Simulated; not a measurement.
# Sc9Sn3B3, a composed functional: a self-consistent calculation at fixed positions

Program: an electronic-structure code (development build), plane waves with its own PAW datasets. The cell is a slab in vacuum. It was generated, and needn't be a real material.

## Input

Lengths are in Å, energies in eV and positions fractional. Keys for the starting density, mixing and convergence are left out.

```yaml
crystal:
  lattice:
    - [4.74309, 0.0, 0.0]
    - [0.047376, 6.5289, 0.0]
    - [0.0, 0.0, 22.367864]
  atoms:
    - { symbol: Sc, position: [0.506606, 0.381803, 0.034265] }
    - { symbol: Sc, position: [0.532452, 0.881022, 0.18144] }
    - { symbol: Sc, position: [0.578285, 0.375574, 0.329015] }
    - { symbol: Sc, position: [0.026755, 0.112669, 0.10902] }
    - { symbol: Sc, position: [0.069457, 0.642485, 0.2591] }
    - { symbol: Sc, position: [0.094298, 0.150425, 0.40089] }
    - { symbol: Sc, position: [0.52295, 0.877892, 0.03801] }
    - { symbol: Sc, position: [0.542317, 0.379024, 0.184548] }
    - { symbol: Sc, position: [0.559645, 0.881336, 0.327352] }
    - { symbol: Sn, position: [0.017239, 0.631209, 0.111003] }
    - { symbol: Sn, position: [0.047787, 0.129901, 0.253346] }
    - { symbol: Sn, position: [0.076087, 0.640989, 0.401908] }
    - { symbol: B, position: [0.523397, 0.129943, 0.111773] }
    - { symbol: B, position: [0.556262, 0.641665, 0.25695] }
    - { symbol: B, position: [0.599595, 0.13583, 0.403696] }
kpoints:
  mp_grid: { grid: [4, 3, 1], shift: [0.5, 0.0, 0.0] }
magnetization:
  spin_polarized: false
scf:
  occupations: { method: fermi_dirac }
  lower_state_search: "off"
hamiltonian:
  pseudopotentials: { kind: paw }
  xc: { exchange: r2scan, correlation: pbe }
basis:
  ecutwfc: 500
```

## Result

- Free energy: -37851.3400 eV per cell, -2523.4227 eV per atom (its zero depends on the PAW datasets)
- Energy extrapolated to zero smearing: -37851.1570 eV per cell
- Valence electrons: 150
- k-points at the start of the run: 6
- Spin: not polarised

Electrons near each atom are the smooth valence density's integral over a sphere (radii in Å: Sc 1.40, Sn 1.40, B 1.15). The spheres may overlap, only waves up to 11 Å⁻¹ are summed, and the values aren't ionic charges.

| Atom | Electrons |
|---|---|
| Sc 1 | 9.32 |
| Sc 2 | 9.61 |
| Sc 3 | 9.52 |
| Sc 4 | 9.48 |
| Sc 5 | 9.52 |
| Sc 6 | 9.42 |
| Sc 7 | 9.39 |
| Sc 8 | 9.53 |
| Sc 9 | 9.55 |
| Sn 10 | 12.27 |
| Sn 11 | 12.31 |
| Sn 12 | 12.16 |
| B 13 | 2.97 |
| B 14 | 2.98 |
| B 15 | 2.58 |

Long-wave Fourier components of the smooth valence density, as its integral over the cell times exp(-iG·r), in electrons:

| h k l | d, Å | Re | Im |
|---|---|---|---|
| 0 0 1 | 22.368 | 17.4 | -105 |
| 0 0 2 | 11.184 | -19.7 | -6.50 |
| 0 0 3 | 7.456 | 13.5 | -25.8 |
| 0 1 0 | 6.529 | 1.20 | 1.17 |
| 0 1 1 | 6.267 | 2.31 | -0.64 |
| 0 1 -1 | 6.267 | 0.40 | 1.88 |
| 0 1 2 | 5.638 | 0.00 | -2.01 |
| 0 1 -2 | 5.638 | -2.16 | 1.73 |
| 0 0 4 | 5.592 | -15.0 | -10.7 |
| 0 1 3 | 4.912 | -0.20 | 0.00 |
| 0 1 -3 | 4.912 | -1.92 | -0.74 |
| 1 0 0 | 4.743 | -0.60 | -4.03 |
| 1 0 1 | 4.640 | -16.9 | 1.99 |
| 1 0 -1 | 4.640 | -12.7 | 7.81 |

This state isn't known to be the ground state.
